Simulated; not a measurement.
# Pr2Te8Hf2, r2SCAN: a self-consistent calculation at fixed positions

Program: an electronic-structure code (development build), plane waves with its own PAW datasets. The cell is a known structure type with other elements put in, at an estimated volume. It was generated, and needn't be a real material.

## Input

Lengths are in Å, energies in eV and positions fractional. Keys for the starting density, mixing and convergence are left out.

```yaml
crystal:
  lattice:
    - [6.7083, 0.0, 0.0]
    - [0.0, 6.7083, 0.0]
    - [0.0, 0.0, 8.479101]
  atoms:
    - { symbol: Pr, position: [0.25, 0.25, 0.5] }
    - { symbol: Pr, position: [0.75, 0.75, 0.5] }
    - { symbol: Te, position: [0.60816, 0.10816, 0.28351] }
    - { symbol: Te, position: [0.39184, 0.60816, 0.28351] }
    - { symbol: Te, position: [0.89184, 0.39184, 0.28351] }
    - { symbol: Te, position: [0.10816, 0.89184, 0.28351] }
    - { symbol: Te, position: [0.60816, 0.39184, 0.71649] }
    - { symbol: Te, position: [0.39184, 0.89184, 0.71649] }
    - { symbol: Te, position: [0.89184, 0.10816, 0.71649] }
    - { symbol: Te, position: [0.10816, 0.60816, 0.71649] }
    - { symbol: Hf, position: [0.25, 0.25, 0.0] }
    - { symbol: Hf, position: [0.75, 0.75, 0.0] }
kpoints:
  mp_grid: { grid: [3, 3, 2], shift: [0.5, 0.5, 0.5] }
magnetization:
  spin_polarized: false
scf:
  occupations: { method: fermi_dirac }
  lower_state_search: standard
hamiltonian:
  pseudopotentials: { kind: paw }
  xc: r2scan
basis:
  ecutwfc: 500
```

## Result

- Free energy: -101322.4584 eV per cell, -8443.5382 eV per atom (its zero depends on the PAW datasets)
- Energy extrapolated to zero smearing: -101322.0037 eV per cell
- Valence electrons: 206
- k-points at the start of the run: 9 (the crystal's symmetry wasn't imposed)
- Spin: not polarised

Electrons near each atom are the smooth valence density's integral over a sphere (radii in Å: Pr 1.40, Te 1.40, Hf 1.40). The spheres may overlap, only waves up to 11 Å⁻¹ are summed, and the values aren't ionic charges.

| Atom | Electrons |
|---|---|
| Pr 1 | 10.46 |
| Pr 2 | 10.46 |
| Te 3 | 14.16 |
| Te 4 | 14.16 |
| Te 5 | 14.16 |
| Te 6 | 14.16 |
| Te 7 | 14.16 |
| Te 8 | 14.16 |
| Te 9 | 14.16 |
| Te 10 | 14.16 |
| Hf 11 | 23.48 |
| Hf 12 | 23.48 |

Long-wave Fourier components of the smooth valence density, as its integral over the cell times exp(-iG·r), in electrons:

| h k l | d, Å | Re | Im |
|---|---|---|---|
| 0 0 1 | 8.479 | 1.08 | 0.00 |
| 1 1 0 | 4.744 | -20.9 | 0.00 |
| 1 -1 0 | 4.744 | 20.9 | 0.00 |
| 0 0 2 | 4.240 | -29.6 | 0.00 |
| 1 1 1 | 4.140 | -32.4 | 0.00 |
| 1 1 -1 | 4.140 | -32.4 | 0.00 |
| 1 -1 1 | 4.140 | 32.4 | 0.00 |
| 1 -1 -1 | 4.140 | 32.4 | 0.00 |
| 0 1 2 | 3.584 | -0.02 | 0.00 |
| 0 1 -2 | 3.584 | -0.02 | 0.00 |
| 0 2 0 | 3.354 | -32.4 | 0.00 |
| 2 0 0 | 3.354 | -32.4 | 0.00 |
| 1 1 2 | 3.161 | -75.5 | 0.00 |
| 1 1 -2 | 3.161 | -75.5 | 0.00 |

This state isn't known to be the ground state.
